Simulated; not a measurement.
# SHo2Ti2, r2SCAN: a self-consistent calculation at fixed positions

Program: an electronic-structure code (development build), plane waves with its own PAW datasets. The cell is a crystal's, with a point defect. It was generated, and needn't be a real material.

## Input

Lengths are in Å, energies in eV and positions fractional. Keys for the starting density, mixing and convergence are left out.

```yaml
crystal:
  lattice:
    - [4.004412, 0.021096, 0.064329]
    - [0.021096, 4.071403, -0.000254]
    - [0.12108, -0.000477, 7.566527]
  atoms:
    - { symbol: S, position: [0.262999, 0.249617, 0.252349] }
    - { symbol: Ho, position: [0.261516, 0.256908, 0.650542] }
    - { symbol: Ho, position: [0.744417, 0.748907, 0.343831] }
    - { symbol: Ti, position: [0.715514, 0.271432, 0.001217] }
    - { symbol: Ti, position: [0.247528, 0.759036, 0.998376] }
kpoints:
  mp_grid: { grid: [5, 5, 3], shift: [0.0, 0.0, 0.5] }
magnetization:
  spin_polarized: false
scf:
  occupations: { method: gaussian, width: 0.0368 }
  lower_state_search: standard
hamiltonian:
  pseudopotentials: { kind: paw }
  xc: r2scan
basis:
  ecutwfc: 500
```

## Result

- Free energy: -28571.8117 eV per cell, -5714.3623 eV per atom (its zero depends on the PAW datasets)
- Energy extrapolated to zero smearing: -28571.7878 eV per cell
- Valence electrons: 72
- k-points at the start of the run: 38
- Spin: not polarised

Electrons near each atom are the smooth valence density's integral over a sphere (radii in Å: S 1.32, Ho 1.40, Ti 1.40). The spheres may overlap, only waves up to 11 Å⁻¹ are summed, and the values aren't ionic charges.

| Atom | Electrons |
|---|---|
| S 1 | 5.42 |
| Ho 2 | 18.85 |
| Ho 3 | 18.94 |
| Ti 4 | 10.76 |
| Ti 5 | 10.73 |

Long-wave Fourier components of the smooth valence density, as its integral over the cell times exp(-iG·r), in electrons:

| h k l | d, Å | Re | Im |
|---|---|---|---|
| 0 0 1 | 7.564 | -0.11 | -5.58 |
| 0 1 0 | 4.071 | -1.50 | -3.66 |
| 1 0 0 | 4.003 | -3.84 | -3.80 |
| 0 0 2 | 3.782 | 2.72 | -0.17 |
| 1 0 1 | 3.586 | 20.8 | 0.17 |
| 0 1 -1 | 3.586 | -21.5 | 1.03 |
| 0 1 1 | 3.584 | 21.0 | 0.15 |
| 1 0 -1 | 3.492 | -22.0 | 0.46 |
| 1 1 0 | 2.869 | -14.9 | 1.48 |
| 1 -1 0 | 2.840 | 15.3 | -3.08 |
| 1 0 2 | 2.794 | -24.4 | 1.65 |
| 0 1 -2 | 2.771 | 23.7 | 0.89 |
| 0 1 2 | 2.770 | -24.3 | 1.81 |
| 1 0 -2 | 2.706 | 22.4 | 0.57 |

This state isn't known to be the ground state.
